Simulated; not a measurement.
# Mg8Cu4Ce4, a composed functional: a self-consistent calculation at fixed positions

Program: an electronic-structure code (development build), plane waves with its own PAW datasets. The cell is strained, with displaced atoms. It was generated, and needn't be a real material.

## Input

Lengths are in Å, energies in eV and positions fractional. Keys for the starting density, mixing and convergence are left out.

```yaml
crystal:
  lattice:
    - [-3.611597, 6.987387, 3.624949]
    - [3.471895, -3.524522, 7.171854]
    - [3.701318, 3.581633, -0.086156]
  atoms:
    - { symbol: Mg, position: [0.128698, 0.187917, 0.430768] }
    - { symbol: Mg, position: [0.121703, 0.687879, 0.929826] }
    - { symbol: Mg, position: [0.626427, 0.931176, 0.170023] }
    - { symbol: Mg, position: [0.625194, 0.431685, 0.690196] }
    - { symbol: Mg, position: [0.375713, 0.562123, 0.301143] }
    - { symbol: Mg, position: [0.369181, 0.060731, 0.825394] }
    - { symbol: Mg, position: [0.873163, 0.307069, 0.059225] }
    - { symbol: Mg, position: [0.859957, 0.811027, 0.556594] }
    - { symbol: Cu, position: [0.243476, 0.366116, 0.886324] }
    - { symbol: Cu, position: [0.251348, 0.879659, 0.378892] }
    - { symbol: Cu, position: [0.752408, 0.122848, 0.629089] }
    - { symbol: Cu, position: [0.75294, 0.621078, 0.123862] }
    - { symbol: Ce, position: [0.988531, 0.984465, 0.999931] }
    - { symbol: Ce, position: [0.98448, 0.491593, 0.492635] }
    - { symbol: Ce, position: [0.499463, 0.753355, 0.741953] }
    - { symbol: Ce, position: [0.502564, 0.243404, 0.237421] }
kpoints:
  mp_grid: { grid: [2, 2, 4], shift: [0.5, 0.5, 0.0] }
magnetization:
  spin_polarized: false
scf:
  occupations: { method: gaussian, width: 0.2412 }
  lower_state_search: standard
hamiltonian:
  pseudopotentials: { kind: paw }
  xc: { exchange: r2scan, correlation: pbe }
basis:
  ecutwfc: 500
```

## Result

- Free energy: -68285.2049 eV per cell, -4267.8253 eV per atom (its zero depends on the PAW datasets)
- Energy extrapolated to zero smearing: -68284.8338 eV per cell
- Valence electrons: 204
- k-points at the start of the run: 8
- Spin: not polarised

Electrons near each atom are the smooth valence density's integral over a sphere (radii in Å: Mg 1.40, Cu 1.40, Ce 1.40). The spheres may overlap, only waves up to 11 Å⁻¹ are summed, and the values aren't ionic charges.

| Atom | Electrons |
|---|---|
| Mg 1 | 8.93 |
| Mg 2 | 8.95 |
| Mg 3 | 8.98 |
| Mg 4 | 8.96 |
| Mg 5 | 8.92 |
| Mg 6 | 8.95 |
| Mg 7 | 8.97 |
| Mg 8 | 8.98 |
| Cu 9 | 18.17 |
| Cu 10 | 18.17 |
| Cu 11 | 18.19 |
| Cu 12 | 18.20 |
| Ce 13 | 9.35 |
| Ce 14 | 9.34 |
| Ce 15 | 9.36 |
| Ce 16 | 9.35 |

Long-wave Fourier components of the smooth valence density, as its integral over the cell times exp(-iG·r), in electrons:

| h k l | d, Å | Re | Im |
|---|---|---|---|
| 0 1 0 | 8.613 | 1.85 | -0.74 |
| 1 0 0 | 8.280 | 0.66 | 2.45 |
| 1 -1 0 | 6.477 | 0.34 | -0.82 |
| 1 1 0 | 5.565 | -2.56 | -2.08 |
| 0 0 1 | 4.980 | 3.31 | -0.69 |
| 1 0 1 | 4.851 | -1.61 | -0.57 |
| 0 1 1 | 4.369 | -0.52 | 0.31 |
| 1 -1 1 | 4.337 | -0.15 | -1.41 |
| 0 2 0 | 4.306 | -1.07 | 2.36 |
| 0 1 -1 | 4.255 | -36.8 | -3.00 |
| 2 0 0 | 4.140 | -40.8 | 2.06 |
| 1 1 1 | 4.124 | -38.5 | 4.32 |
| 1 -2 0 | 4.081 | -37.0 | 0.86 |
| 2 -1 0 | 3.973 | -0.55 | -0.18 |

This state isn't known to be the ground state.
